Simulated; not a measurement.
# Sr2RuO3, PBE: a self-consistent calculation at fixed positions

Program: an electronic-structure code (development build), plane waves with its own PAW datasets. The cell is a known structure type with other elements put in, then strained and with its atoms displaced. It was generated, and needn't be a real material.

## Input

Lengths are in Å, energies in eV and positions fractional. Keys for the starting density, mixing and convergence are left out.

```yaml
crystal:
  lattice:
    - [-0.075522, -0.03301, 3.670392]
    - [0.036329, -3.92258, 0.035108]
    - [6.523069, 1.918426, -1.984011]
  atoms:
    - { symbol: Sr, position: [0.323802, 0.333534, 0.700021] }
    - { symbol: Sr, position: [0.679629, 0.649972, 0.295697] }
    - { symbol: Ru, position: [0.993076, 0.01075, 0.001826] }
    - { symbol: O, position: [0.991762, 0.512555, 0.99213] }
    - { symbol: O, position: [0.163032, 0.166409, 0.315365] }
    - { symbol: O, position: [0.849392, 0.849493, 0.701594] }
kpoints:
  mp_grid: { grid: [5, 5, 3], shift: [0.5, 0.5, 0.0] }
magnetization:
  spin_polarized: false
scf:
  occupations: { method: fermi_dirac }
  lower_state_search: "off"
hamiltonian:
  pseudopotentials: { kind: paw }
  xc: pbe
basis:
  ecutwfc: 420
```

## Result

- Free energy: -14673.7771 eV per cell, -2445.6295 eV per atom (its zero depends on the PAW datasets)
- Energy extrapolated to zero smearing: -14673.6967 eV per cell
- Valence electrons: 54
- k-points at the start of the run: 38
- Spin: not polarised

Electrons near each atom are the smooth valence density's integral over a sphere (radii in Å: Sr 1.40, Ru 1.40, O 0.95). The spheres may overlap, only waves up to 11 Å⁻¹ are summed, and the values aren't ionic charges.

| Atom | Electrons |
|---|---|
| Sr 1 | 8.12 |
| Sr 2 | 8.09 |
| Ru 3 | 15.57 |
| O 4 | 5.73 |
| O 5 | 5.65 |
| O 6 | 5.67 |

Long-wave Fourier components of the smooth valence density, as its integral over the cell times exp(-iG·r), in electrons:

| h k l | d, Å | Re | Im |
|---|---|---|---|
| 0 0 1 | 6.498 | 11.1 | 0.27 |
| 0 1 0 | 3.774 | 5.59 | -1.02 |
| 0 1 -1 | 3.735 | 5.03 | -0.25 |
| 1 0 -1 | 3.568 | 13.4 | 0.91 |
| 1 0 0 | 3.493 | 16.1 | 0.55 |
| 0 0 2 | 3.249 | -0.61 | 0.75 |
| 0 1 1 | 2.935 | 5.07 | 0.84 |
| 0 1 -2 | 2.880 | 4.72 | 0.08 |
| 1 0 -2 | 2.858 | 12.5 | -0.46 |
| 1 0 1 | 2.744 | 12.8 | 1.49 |
| 1 1 -1 | 2.704 | 20.8 | 0.13 |
| 1 -1 0 | 2.654 | 20.5 | 0.01 |
| 1 1 -2 | 2.512 | 1.16 | 0.43 |
| 1 -1 -1 | 2.495 | -0.23 | 0.55 |

This state isn't known to be the ground state.
